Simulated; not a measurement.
# Lu2Br2O4H4, a composed functional: a self-consistent calculation at fixed positions

Program: an electronic-structure code (development build), plane waves with its own PAW datasets. The cell is a known structure type with other elements put in, then strained and with its atoms displaced. It was generated, and needn't be a real material.

## Input

Lengths are in Å, energies in eV and positions fractional. Keys for the starting density, mixing and convergence are left out.

```yaml
crystal:
  lattice:
    - [6.209726, -0.034055, -0.031719]
    - [-0.019348, 3.589006, -0.003298]
    - [-1.725864, 0.003345, 6.45579]
  atoms:
    - { symbol: Lu, position: [0.285677, 0.251051, 0.107388] }
    - { symbol: Lu, position: [0.71799, 0.75154, 0.894057] }
    - { symbol: Br, position: [0.226877, 0.745921, 0.419347] }
    - { symbol: Br, position: [0.770529, 0.253661, 0.578131] }
    - { symbol: O, position: [0.107252, 0.751017, 0.906104] }
    - { symbol: O, position: [0.895019, 0.250073, 0.092219] }
    - { symbol: H, position: [0.131205, 0.746184, 0.769427] }
    - { symbol: H, position: [0.868554, 0.245904, 0.235804] }
    - { symbol: O, position: [0.542073, 0.750711, 0.157829] }
    - { symbol: O, position: [0.460475, 0.250901, 0.842847] }
    - { symbol: H, position: [0.644099, 0.751265, 0.299405] }
    - { symbol: H, position: [0.35797, 0.247646, 0.700944] }
kpoints:
  mp_grid: { grid: [3, 5, 3], shift: [0.0, 0.0, 0.0] }
magnetization:
  spin_polarized: false
scf:
  occupations: { method: cold, width: 0.0822 }
  lower_state_search: "off"
hamiltonian:
  pseudopotentials: { kind: paw }
  xc:
    exchange: { pbe: { weight: 1.0, kappa: 1.065, mu: 0.2401 } }
    correlation: pbe
basis:
  ecutwfc: 420
```

## Result

- Free energy: -37486.5044 eV per cell, -3123.8754 eV per atom (its zero depends on the PAW datasets)
- Energy extrapolated to zero smearing: -37486.5044 eV per cell
- Valence electrons: 92
- k-points at the start of the run: 23
- Spin: not polarised

Electrons near each atom are the smooth valence density's integral over a sphere (radii in Å: Lu 1.40, Br 1.40, O 0.95, H 0.66). The spheres may overlap, only waves up to 11 Å⁻¹ are summed, and the values aren't ionic charges.

| Atom | Electrons |
|---|---|
| Lu 1 | 22.87 |
| Lu 2 | 22.88 |
| Br 3 | 6.21 |
| Br 4 | 6.21 |
| O 5 | 5.90 |
| O 6 | 5.86 |
| H 7 | 1.07 |
| H 8 | 0.94 |
| O 9 | 5.89 |
| O 10 | 5.88 |
| H 11 | 1.00 |
| H 12 | 0.99 |

Long-wave Fourier components of the smooth valence density, as its integral over the cell times exp(-iG·r), in electrons:

| h k l | d, Å | Re | Im |
|---|---|---|---|
| 0 0 1 | 6.447 | 40.4 | -0.21 |
| 1 0 0 | 5.991 | -9.74 | 0.15 |
| 1 0 -1 | 5.110 | 16.0 | -0.14 |
| 1 0 1 | 3.906 | -26.0 | 0.39 |
| 0 1 0 | 3.589 | -0.09 | 0.01 |
| 0 0 2 | 3.223 | 9.75 | 0.08 |
| 1 0 -2 | 3.213 | 26.2 | -0.04 |
| 0 1 -1 | 3.138 | 16.4 | -0.04 |
| 0 1 1 | 3.133 | -16.0 | 0.24 |
| 1 -1 0 | 3.094 | 24.7 | -0.14 |
| 1 1 0 | 3.064 | -24.7 | 0.72 |
| 2 0 -1 | 3.039 | -22.8 | 0.58 |
| 2 0 0 | 2.995 | -27.1 | 0.47 |
| 1 -1 -1 | 2.948 | 19.6 | 0.12 |

This state isn't known to be the ground state.
